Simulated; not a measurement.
# Hf6Si6Ni4, a composed functional: a self-consistent calculation at fixed positions

Program: an electronic-structure code (development build), plane waves with its own PAW datasets. The cell is disordered. It was generated, and needn't be a real material.

## Input

Lengths are in Å, energies in eV and positions fractional. Keys for the starting density, mixing and convergence are left out.

```yaml
crystal:
  lattice:
    - [5.860999, -0.284501, 0.837441]
    - [0.464537, 6.409501, -0.080858]
    - [0.270435, 1.58323, 6.755327]
  atoms:
    - { symbol: Hf, position: [0.781255, 0.874041, 0.96124] }
    - { symbol: Hf, position: [0.653338, 0.578231, 0.739864] }
    - { symbol: Si, position: [0.87347, 0.259096, 0.830419] }
    - { symbol: Si, position: [0.234435, 0.575501, 0.540077] }
    - { symbol: Si, position: [0.697831, 0.920992, 0.517871] }
    - { symbol: Si, position: [0.259635, 0.665133, 0.900003] }
    - { symbol: Si, position: [0.15875, 0.359556, 0.932442] }
    - { symbol: Si, position: [0.976676, 0.553657, 0.137337] }
    - { symbol: Ni, position: [0.314956, 0.888319, 0.609784] }
    - { symbol: Ni, position: [0.981105, 0.074661, 0.603308] }
    - { symbol: Ni, position: [0.248346, 0.164972, 0.319473] }
    - { symbol: Ni, position: [0.495816, 0.842243, 0.304235] }
    - { symbol: Hf, position: [0.501288, 0.257546, 0.568283] }
    - { symbol: Hf, position: [0.301068, 0.998948, 0.001707] }
    - { symbol: Hf, position: [0.501124, 0.5007, 0.164786] }
    - { symbol: Hf, position: [0.847688, 0.171793, 0.206131] }
kpoints:
  mp_grid: { grid: [3, 3, 3], shift: [0.0, 0.0, 0.0] }
magnetization:
  spin_polarized: false
scf:
  occupations: { method: fermi_dirac }
  lower_state_search: "off"
hamiltonian:
  pseudopotentials: { kind: paw }
  xc: { exchange: { rpbe: 0.68, rpw86: 0.32 }, correlation: pbe }
basis:
  ecutwfc: 420
```

## Result

- Free energy: -121766.2933 eV per cell, -7610.3933 eV per atom (its zero depends on the PAW datasets)
- Energy extrapolated to zero smearing: -121766.0992 eV per cell
- Valence electrons: 252
- k-points at the start of the run: 14
- Spin: not polarised

Electrons near each atom are the smooth valence density's integral over a sphere (radii in Å: Hf 1.40, Si 1.40, Ni 1.38). The spheres may overlap, only waves up to 11 Å⁻¹ are summed, and the values aren't ionic charges.

| Atom | Electrons |
|---|---|
| Hf 1 | 24.38 |
| Hf 2 | 24.45 |
| Si 3 | 4.19 |
| Si 4 | 3.43 |
| Si 5 | 4.26 |
| Si 6 | 4.59 |
| Si 7 | 4.49 |
| Si 8 | 3.90 |
| Ni 9 | 18.41 |
| Ni 10 | 18.09 |
| Ni 11 | 17.91 |
| Ni 12 | 18.13 |
| Hf 13 | 24.31 |
| Hf 14 | 24.29 |
| Hf 15 | 24.29 |
| Hf 16 | 24.49 |

Long-wave Fourier components of the smooth valence density, as the integral over the cell of the density times exp(-iG·r), in electrons:

| h k l | d, Å | Re | Im |
|---|---|---|---|
| 0 0 1 | 6.685 | 5.63 | -9.89 |
| 0 1 0 | 6.272 | 44.8 | -12.1 |
| 1 0 0 | 5.846 | -49.6 | 5.63 |
| 0 1 1 | 5.169 | -24.7 | 19.0 |
| 1 0 1 | 4.809 | 0.50 | 24.5 |
| 1 -1 0 | 4.308 | 39.9 | -5.44 |
| 1 1 0 | 4.245 | 23.0 | -43.2 |
| 0 1 -1 | 4.146 | 21.8 | 30.6 |
| 1 1 1 | 4.114 | -11.3 | -3.90 |
| 1 0 -1 | 4.081 | 21.6 | 10.4 |
| 1 -1 -1 | 3.669 | -20.1 | 4.01 |
| 1 -1 1 | 3.575 | 42.5 | 19.6 |
| 0 0 2 | 3.342 | -6.51 | -40.8 |
| 0 1 2 | 3.258 | 20.1 | 12.6 |

This state isn't known to be the ground state. Spin polarisation was switched off, and a magnetic state may lie much lower.
